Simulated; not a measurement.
# LaPb3, r2SCAN: a self-consistent calculation at fixed positions

Program: an electronic-structure code (development build), plane waves with its own PAW datasets. The cell matches entry 1538830 of the Crystallography Open Database, at 1.010 times its volume per atom.

## Input

Lengths are in Å, energies in eV and positions fractional. Keys for the starting density, mixing and convergence are left out.

```yaml
crystal:
  lattice:
    - [4.92151, 0.0, 0.0]
    - [0.0, 4.92151, 0.0]
    - [0.0, 0.0, 4.92151]
  atoms:
    - { symbol: La, position: [0.0, 0.0, 0.0] }
    - { symbol: Pb, position: [0.0, 0.5, 0.5] }
    - { symbol: Pb, position: [0.5, 0.0, 0.5] }
    - { symbol: Pb, position: [0.5, 0.5, 0.0] }
kpoints:
  mp_grid: { grid: [4, 4, 4], shift: [0.0, 0.0, 0.0] }
magnetization:
  spin_polarized: false
scf:
  occupations: { method: fermi_dirac }
  lower_state_search: "off"
hamiltonian:
  pseudopotentials: { kind: paw }
  xc: r2scan
basis:
  ecutwfc: 500
```

## Result

- Free energy: -42029.3606 eV per cell, -10507.3401 eV per atom (its zero depends on the PAW datasets)
- Energy extrapolated to zero smearing: -42029.3092 eV per cell
- Valence electrons: 53
- k-points at the start of the run: 10
- Spin: not polarised

Electrons near each atom are the smooth valence density's integral over a sphere (radii in Å: La 1.40, Pb 1.40). The spheres may overlap, only waves up to 11 Å⁻¹ are summed, and the values aren't ionic charges.

| Atom | Electrons |
|---|---|
| La 1 | 8.19 |
| Pb 2 | 12.07 |
| Pb 3 | 12.07 |
| Pb 4 | 12.07 |

Long-wave Fourier components of the smooth valence density, as its integral over the cell times exp(-iG·r), in electrons:

| h k l | d, Å | Re | Im |
|---|---|---|---|
| 0 0 1 | 4.921 | -3.63 | 0.00 |
| 0 1 0 | 4.921 | -3.63 | 0.00 |
| 1 0 0 | 4.921 | -3.63 | 0.00 |
| 0 1 1 | 3.480 | -3.75 | 0.00 |
| 0 1 -1 | 3.480 | -3.75 | 0.00 |
| 1 0 1 | 3.480 | -3.75 | 0.00 |
| 1 0 -1 | 3.480 | -3.75 | 0.00 |
| 1 1 0 | 3.480 | -3.75 | 0.00 |
| 1 -1 0 | 3.480 | -3.75 | 0.00 |
| 1 1 1 | 2.841 | 24.7 | 0.00 |
| 1 1 -1 | 2.841 | 24.7 | 0.00 |
| 1 -1 1 | 2.841 | 24.7 | 0.00 |
| 1 -1 -1 | 2.841 | 24.7 | 0.00 |
| 0 0 2 | 2.461 | 20.2 | 0.00 |

This state isn't known to be the ground state.
